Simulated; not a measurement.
# Ba2CoS6W, PBE: a self-consistent calculation at fixed positions

Program: an electronic-structure code (development build), plane waves with its own PAW datasets. The cell is a known structure type with other elements put in, then strained and with its atoms displaced. It was generated, and needn't be a real material.

## Input

Lengths are in Å, energies in eV and positions fractional. Keys for the starting density, mixing and convergence are left out.

```yaml
crystal:
  lattice:
    - [0.024496, 4.619892, 4.573253]
    - [4.621656, 0.015247, 4.582502]
    - [4.557878, 4.565363, 0.079024]
  atoms:
    - { symbol: Ba, position: [0.254605, 0.248755, 0.239414] }
    - { symbol: Ba, position: [0.75378, 0.74999, 0.750995] }
    - { symbol: Co, position: [0.983657, 0.014585, 0.001558] }
    - { symbol: S, position: [0.73965, 0.266695, 0.257221] }
    - { symbol: S, position: [0.261658, 0.727913, 0.253245] }
    - { symbol: S, position: [0.275433, 0.732367, 0.74167] }
    - { symbol: S, position: [0.736587, 0.280115, 0.723491] }
    - { symbol: S, position: [0.266234, 0.264667, 0.739596] }
    - { symbol: S, position: [0.735697, 0.735449, 0.267343] }
    - { symbol: W, position: [0.493779, 0.510391, 0.504992] }
kpoints:
  mp_grid: { grid: [4, 4, 4], shift: [0.5, 0.0, 0.0] }
magnetization:
  spin_polarized: false
scf:
  occupations: { method: fermi_dirac }
  lower_state_search: "off"
hamiltonian:
  pseudopotentials: { kind: paw }
  xc: pbe
basis:
  ecutwfc: 420
```

## Result

- Free energy: -32828.0473 eV per cell, -3282.8047 eV per atom (its zero depends on the PAW datasets)
- Energy extrapolated to zero smearing: -32827.9466 eV per cell
- Valence electrons: 87
- k-points at the start of the run: 32
- Spin: not polarised

Electrons near each atom are the smooth valence density's integral over a sphere (radii in Å: Ba 1.40, Co 1.39, S 1.32, W 1.40). The spheres may overlap, only waves up to 11 Å⁻¹ are summed, and the values aren't ionic charges.

| Atom | Electrons |
|---|---|
| Ba 1 | 7.39 |
| Ba 2 | 7.40 |
| Co 3 | 16.59 |
| S 4 | 5.60 |
| S 5 | 5.60 |
| S 6 | 5.74 |
| S 7 | 5.74 |
| S 8 | 5.67 |
| S 9 | 5.72 |
| W 10 | 13.73 |

Long-wave Fourier components of the smooth valence density, as its integral over the cell times exp(-iG·r), in electrons:

| h k l | d, Å | Re | Im |
|---|---|---|---|
| 1 1 1 | 5.319 | 2.21 | 0.65 |
| 0 1 0 | 5.295 | 0.77 | -0.66 |
| 1 0 0 | 5.281 | 1.38 | 1.18 |
| 0 0 1 | 5.197 | 2.58 | 0.13 |
| 1 0 1 | 4.585 | 21.6 | 0.12 |
| 0 1 1 | 4.577 | 21.5 | -2.75 |
| 1 1 0 | 4.537 | 21.6 | -0.33 |
| 1 2 1 | 3.254 | 22.7 | -1.52 |
| 1 -1 0 | 3.253 | 22.8 | 3.24 |
| 2 1 1 | 3.250 | 22.8 | 0.38 |
| 1 1 2 | 3.225 | 22.6 | -1.39 |
| 0 1 -1 | 3.200 | 22.7 | -1.09 |
| 1 0 -1 | 3.191 | 22.4 | 1.42 |
| 0 2 1 | 2.776 | 4.72 | -1.22 |

This state isn't known to be the ground state.
